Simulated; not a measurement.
# BaRe2Fe2, r2SCAN +U: a self-consistent calculation at fixed positions

Program: an electronic-structure code (development build), plane waves with its own PAW datasets. The cell is a known structure type with other elements put in, at an estimated volume. It was generated, and needn't be a real material.

## Input

Lengths are in Å, energies in eV and positions fractional. Keys for the starting density, mixing and convergence are left out.

```yaml
crystal:
  lattice:
    - [0.0, 3.776058, 0.0]
    - [3.776058, 0.0, 0.0]
    - [1.888029, 1.888029, -6.206044]
  atoms:
    - { symbol: Ba, position: [0.0, 0.0, 0.0] }
    - { symbol: Re, position: [0.3542, 0.3542, 0.2916] }
    - { symbol: Re, position: [0.6458, 0.6458, 0.7084] }
    - { symbol: Fe, position: [0.75, 0.25, 0.5] }
    - { symbol: Fe, position: [0.25, 0.75, 0.5] }
kpoints:
  mp_grid: { grid: [5, 5, 3], shift: [0.0, 0.0, 0.5] }
magnetization:
  spin_polarized: false
scf:
  occupations: { method: gaussian, width: 0.1077 }
  lower_state_search: "off"
hamiltonian:
  pseudopotentials: { kind: paw }
  xc: r2scan
  hubbard:
    projectors: all-electron-ortho-atomic
    sites:
      - { species: Fe, l: d, u_eff: 3.73 }
      - { species: Re, l: d, u_eff: 1.77 }
basis:
  ecutwfc: 500
```

## Result

- Free energy: -36680.0687 eV per cell, -7336.0137 eV per atom (its zero depends on the PAW datasets)
- Energy extrapolated to zero smearing: -36680.0493 eV per cell
- Valence electrons: 72
- k-points at the start of the run: 24
- Spin: not polarised

Electrons near each atom are the smooth valence density's integral over a sphere (radii in Å: Ba 1.40, Re 1.40, Fe 1.40). The spheres may overlap, only waves up to 11 Å⁻¹ are summed, and the values aren't ionic charges.

| Atom | Electrons |
|---|---|
| Ba 1 | 7.54 |
| Re 2 | 13.97 |
| Re 3 | 13.97 |
| Fe 4 | 16.80 |
| Fe 5 | 16.80 |

Eigenvalues of the Hubbard occupation matrices (for one spin):

- Re 2 5d: 0.57 0.62 0.62 0.67 0.67
- Re 3 5d: 0.57 0.62 0.62 0.67 0.67
- Fe 4 3d: 0.42 0.70 0.77 0.77 0.81
- Fe 5 3d: 0.42 0.70 0.77 0.77 0.81

Long-wave Fourier components of the smooth valence density, as its integral over the cell times exp(-iG·r), in electrons:

| h k l | d, Å | Re | Im |
|---|---|---|---|
| 0 0 1 | 6.206 | -28.5 | 0.00 |
| 0 1 0 | 3.613 | -7.31 | 0.00 |
| 0 1 1 | 3.613 | -7.31 | 0.00 |
| 1 0 0 | 3.613 | -7.31 | 0.00 |
| 1 0 1 | 3.613 | -7.31 | 0.00 |
| 0 0 2 | 3.103 | 12.3 | 0.00 |
| 0 1 2 | 2.789 | 16.9 | 0.00 |
| 0 1 -1 | 2.789 | 16.9 | 0.00 |
| 1 0 2 | 2.789 | 16.9 | 0.00 |
| 1 0 -1 | 2.789 | 16.9 | 0.00 |
| 1 1 1 | 2.670 | -4.32 | 0.00 |
| 1 -1 0 | 2.670 | -4.31 | 0.00 |
| 1 1 0 | 2.453 | 18.9 | 0.00 |
| 1 1 2 | 2.453 | 18.9 | 0.00 |

This state isn't known to be the ground state.
